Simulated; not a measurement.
# N2Ti2I2, HSE06: a self-consistent calculation at fixed positions

Program: an electronic-structure code (development build), plane waves with its own PAW datasets. The cell is strained, with displaced atoms. It was generated, and needn't be a real material.

## Input

Lengths are in Å, energies in eV and positions fractional. Keys for the starting density, mixing and convergence are left out.

```yaml
crystal:
  lattice:
    - [3.82643, -0.056208, 0.016295]
    - [-0.050133, 3.392698, -0.070496]
    - [0.037026, -0.179599, 8.707089]
  atoms:
    - { symbol: "N", position: [0.994071, 0.007373, 0.972821] }
    - { symbol: "N", position: [0.502255, 0.495289, 0.035539] }
    - { symbol: Ti, position: [0.998367, 0.506772, 0.067756], spin: 1.0 }
    - { symbol: Ti, position: [0.479816, 0.987474, 0.921996], spin: 1.0 }
    - { symbol: I, position: [0.974623, 0.995941, 0.320301] }
    - { symbol: I, position: [0.506063, 0.498504, 0.678914] }
kpoints:
  mp_grid: { grid: [3, 3, 1], shift: [0, 0, 0] }
magnetization:
  spin_polarized: true
scf:
  occupations: { method: fermi_dirac, width: 0.0187 }
hamiltonian:
  pseudopotentials: { kind: paw }
  xc: hse06
basis:
  ecutwfc: 420
```

## Result

The hybrid ran on the mesh above. Its free energy and density were then corrected to a 5×5×2 mesh, by adding the change that a PBE run showed between the two meshes.

- Free energy: -20807.6163 eV per cell, -3467.9360 eV per atom (its zero depends on the PAW datasets)
- Valence electrons: 68
- k-points at the start of the run: 5
- Spin: collinear, with every site's spin moment under 0.01 μB

Electrons near each atom are the smooth valence density's integral over a sphere (radii in Å: N 1.02, Ti 1.40, I 1.40). The spheres may overlap, only waves up to 11 Å⁻¹ are summed, and the values aren't ionic charges.

| Atom | Electrons |
|---|---|
| N 1 | 5.23 |
| N 2 | 5.16 |
| Ti 3 | 12.12 |
| Ti 4 | 11.85 |
| I 5 | 15.20 |
| I 6 | 15.21 |

Long-wave Fourier components of the smooth valence density, as its integral over the cell times exp(-iG·r), in electrons:

| h k l | d, Å | Re | Im |
|---|---|---|---|
| 0 0 1 | 8.701 | 15.7 | 0.32 |
| 0 0 2 | 4.351 | 2.35 | 0.24 |
| 1 0 0 | 3.825 | -0.07 | 1.58 |
| 1 0 1 | 3.511 | 2.18 | -27.6 |
| 1 0 -1 | 3.492 | -1.31 | 24.4 |
| 0 1 0 | 3.389 | -0.02 | 0.86 |
| 0 1 -1 | 3.203 | -0.35 | 11.7 |
| 0 1 1 | 3.115 | 0.04 | -10.5 |
| 0 0 3 | 2.900 | 27.5 | -0.05 |
| 1 0 2 | 2.884 | 0.77 | 5.04 |
| 1 0 -2 | 2.862 | 1.03 | -8.04 |
| 0 1 -2 | 2.729 | -0.16 | -27.2 |
| 0 1 2 | 2.622 | -1.04 | 26.5 |
| 1 -1 0 | 2.574 | 11.0 | 0.23 |

This state isn't known to be the ground state. A hybrid can settle in a wrong state on a partly filled d or f shell, so these values are doubtful.
